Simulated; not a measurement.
# Si2Ce2Hg2, a composed functional: a self-consistent calculation at fixed positions

Program: an electronic-structure code (development build), plane waves with its own PAW datasets. The cell is disordered. It was generated, and needn't be a real material.

## Input

Lengths are in Å, energies in eV and positions fractional. Keys for the starting density, mixing and convergence are left out.

```yaml
crystal:
  lattice:
    - [4.568591, 0.538336, -0.07544]
    - [-0.037884, 5.182514, -0.562532]
    - [0.905146, 0.727626, 6.089736]
  atoms:
    - { symbol: Si, position: [0.326127, 0.473293, 0.77989] }
    - { symbol: Si, position: [0.331485, 0.959747, 0.87171] }
    - { symbol: Ce, position: [0.877813, 0.156189, 0.602442] }
    - { symbol: Ce, position: [0.567051, 0.701187, 0.337056] }
    - { symbol: Hg, position: [0.794351, 0.657517, 0.850197] }
    - { symbol: Hg, position: [0.307355, 0.236262, 0.195935] }
kpoints:
  mp_grid: { grid: [4, 4, 3], shift: [0.5, 0.5, 0.0] }
magnetization:
  spin_polarized: false
scf:
  occupations: { method: methfessel_paxton, width: 0.2159 }
  lower_state_search: standard
hamiltonian:
  pseudopotentials: { kind: paw }
  xc: { exchange: r2scan, correlation: pbe }
basis:
  ecutwfc: 500
```

## Result

- Free energy: -42106.6816 eV per cell, -7017.7803 eV per atom (its zero depends on the PAW datasets)
- Energy extrapolated to zero smearing: -42106.6945 eV per cell
- Valence electrons: 72
- k-points at the start of the run: 24
- Spin: not polarised

Electrons near each atom are the smooth valence density's integral over a sphere (radii in Å: Si 1.40, Ce 1.40, Hg 1.40). The spheres may overlap, only waves up to 11 Å⁻¹ are summed, and the values aren't ionic charges.

| Atom | Electrons |
|---|---|
| Si 1 | 3.43 |
| Si 2 | 3.47 |
| Ce 3 | 9.40 |
| Ce 4 | 9.32 |
| Hg 5 | 18.93 |
| Hg 6 | 18.78 |

Long-wave Fourier components of the smooth valence density, as its integral over the cell times exp(-iG·r), in electrons:

| h k l | d, Å | Re | Im |
|---|---|---|---|
| 0 0 1 | 6.136 | 6.70 | 0.41 |
| 0 1 0 | 5.181 | -5.72 | -1.58 |
| 1 0 0 | 4.526 | -4.91 | 4.55 |
| 0 1 -1 | 3.971 | 10.4 | 8.31 |
| 0 1 1 | 3.946 | -21.0 | -0.63 |
| 1 0 1 | 3.919 | -23.2 | 12.1 |
| 1 1 0 | 3.612 | -22.3 | -7.56 |
| 1 0 -1 | 3.417 | 20.7 | -14.9 |
| 1 1 1 | 3.273 | -13.0 | 7.24 |
| 1 -1 0 | 3.236 | 23.0 | -6.92 |
| 0 0 2 | 3.068 | -15.8 | 5.08 |
| 1 -1 1 | 2.996 | 9.72 | -19.9 |
| 1 1 -1 | 2.974 | -16.9 | -3.44 |
| 1 -1 -1 | 2.745 | 4.33 | -5.32 |

This state isn't known to be the ground state.
